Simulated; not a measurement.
# Cd2Tm2, PBE: a self-consistent calculation at fixed positions

Program: an electronic-structure code (development build), plane waves with its own PAW datasets. The cell matches entry 1524774 of the Crystallography Open Database, at 0.994 times its volume per atom.

## Input

Lengths are in Å, energies in eV and positions fractional. Keys for the starting density, mixing and convergence are left out.

```yaml
crystal:
  lattice:
    - [3.63779572, 0.0, 0.0]
    - [0.0, 7.27559144, 0.0]
    - [0.0, 0.0, 3.63779572]
  atoms:
    - { symbol: Cd, position: [0.0, 0.0, 0.0] }
    - { symbol: Cd, position: [0.0, 0.5, 0.0] }
    - { symbol: Tm, position: [0.5, 0.25, 0.5] }
    - { symbol: Tm, position: [0.5, 0.75, 0.5] }
kpoints:
  mp_grid: { grid: [5, 3, 5], shift: [0.0, 0.0, 0.0] }
magnetization:
  spin_polarized: true
scf:
  occupations: { method: fermi_dirac }
hamiltonian:
  pseudopotentials: { kind: paw }
  xc: pbe
basis:
  ecutwfc: 420
```

## Result

- Free energy: -42333.6336 eV per cell, -10583.4084 eV per atom (its zero depends on the PAW datasets)
- Energy extrapolated to zero smearing: -42333.4158 eV per cell
- Valence electrons: 86
- k-points at the start of the run: 38 (the crystal's symmetry wasn't imposed)
- Spin: collinear
- Total spin moment of the cell: about 2.6 μB

Electrons near each atom are the smooth valence density's integral over a sphere (radii in Å: Cd 1.40, Tm 1.40). The spheres may overlap, only waves up to 11 Å⁻¹ are summed, and the values aren't ionic charges. The spin moments are the program's own, from other spheres that don't overlap.

| Atom | Electrons | Spin moment, μB |
|---|---|---|
| Cd 1 | 18.99 | 0.00 |
| Cd 2 | 18.99 | 0.00 |
| Tm 3 | 20.81 | 1.31 |
| Tm 4 | 20.81 | 1.31 |

Long-wave Fourier components of the smooth valence density, as its integral over the cell times exp(-iG·r), in electrons:

| h k l | d, Å | Re | Im |
|---|---|---|---|
| 0 0 1 | 3.638 | -4.50 | 0.00 |
| 0 2 0 | 3.638 | -4.52 | 0.00 |
| 1 0 0 | 3.638 | -4.50 | 0.00 |
| 0 2 1 | 2.572 | 52.5 | 0.00 |
| 0 2 -1 | 2.572 | 52.5 | 0.00 |
| 1 0 1 | 2.572 | 52.5 | 0.00 |
| 1 0 -1 | 2.572 | 52.5 | 0.00 |
| 1 2 0 | 2.572 | 52.5 | 0.00 |
| 1 -2 0 | 2.572 | 52.5 | 0.00 |
| 1 2 1 | 2.100 | -5.15 | 0.00 |
| 1 2 -1 | 2.100 | -5.15 | 0.00 |
| 1 -2 1 | 2.100 | -5.15 | 0.00 |
| 1 -2 -1 | 2.100 | -5.15 | 0.00 |
| 0 0 2 | 1.819 | 37.3 | 0.00 |

This state isn't known to be the ground state. An open f shell has many self-consistent states, and a run often ends in a higher one.
